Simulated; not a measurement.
# Fe2Mn2Hg3Br, a composed functional: a self-consistent calculation at fixed positions

Program: an electronic-structure code (development build), plane waves with its own PAW datasets. The cell is a crystal's, with a point defect. It was generated, and needn't be a real material.

## Input

Lengths are in Å, energies in eV and positions fractional. Keys for the starting density, mixing and convergence are left out.

```yaml
crystal:
  lattice:
    - [4.164889, 0.007737, -0.036646]
    - [0.007737, 4.1374, 0.00154]
    - [-0.090231, 0.003791, 10.229832]
  atoms:
    - { symbol: Fe, position: [0.006406, 0.497296, 0.722653] }
    - { symbol: Fe, position: [0.502697, 0.002013, 0.277653] }
    - { symbol: Mn, position: [0.002004, 0.998566, 0.004044] }
    - { symbol: Mn, position: [0.498387, 0.499733, 0.998082] }
    - { symbol: Hg, position: [0.009575, 0.998269, 0.50706] }
    - { symbol: Hg, position: [0.496019, 0.491722, 0.500804] }
    - { symbol: Br, position: [0.000458, 0.508034, 0.162502] }
    - { symbol: Hg, position: [0.516919, 0.015535, 0.844141] }
kpoints:
  mp_grid: { grid: [4, 4, 2], shift: [0.0, 0.5, 0.0] }
magnetization:
  spin_polarized: false
scf:
  occupations: { method: methfessel_paxton, width: 0.0657 }
  lower_state_search: "off"
hamiltonian:
  pseudopotentials: { kind: paw }
  xc: { exchange: { rpw86: 0.59, slater: 0.41 }, correlation: pbe }
total_charge: 2
basis:
  ecutwfc: 420
```

## Result

- Free energy: -60545.2262 eV per cell, -7568.1533 eV per atom (its zero depends on the PAW datasets)
- Energy extrapolated to zero smearing: -60545.2258 eV per cell
- Valence electrons: 127
- k-points at the start of the run: 16
- Spin: not polarised

Electrons near each atom are the smooth valence density's integral over a sphere (radii in Å: Fe 1.40, Mn 1.40, Hg 1.40, Br 1.40). The spheres may overlap, only waves up to 11 Å⁻¹ are summed, and the values aren't ionic charges.

| Atom | Electrons |
|---|---|
| Fe 1 | 14.75 |
| Fe 2 | 14.72 |
| Mn 3 | 14.03 |
| Mn 4 | 14.03 |
| Hg 5 | 18.40 |
| Hg 6 | 18.41 |
| Br 7 | 5.91 |
| Hg 8 | 18.56 |

Long-wave Fourier components of the smooth valence density, as its integral over the cell times exp(-iG·r), in electrons:

| h k l | d, Å | Re | Im |
|---|---|---|---|
| 0 0 1 | 10.229 | -0.63 | 11.1 |
| 0 0 2 | 5.114 | 24.4 | 9.15 |
| 1 0 0 | 4.164 | -11.1 | -0.27 |
| 0 1 0 | 4.137 | 11.1 | -2.22 |
| 1 0 -1 | 3.881 | -5.56 | -7.78 |
| 0 1 1 | 3.837 | 7.55 | -9.38 |
| 0 1 -1 | 3.834 | 4.71 | 9.49 |
| 1 0 1 | 3.833 | -6.64 | 11.6 |
| 0 0 3 | 3.409 | -9.89 | 4.12 |
| 1 0 -2 | 3.257 | 5.04 | 23.2 |
| 0 1 2 | 3.218 | -2.20 | 21.2 |
| 0 1 -2 | 3.215 | -4.85 | -20.7 |
| 1 0 2 | 3.202 | 1.79 | -26.2 |
| 1 1 0 | 2.941 | 7.73 | 3.65 |

This state isn't known to be the ground state.
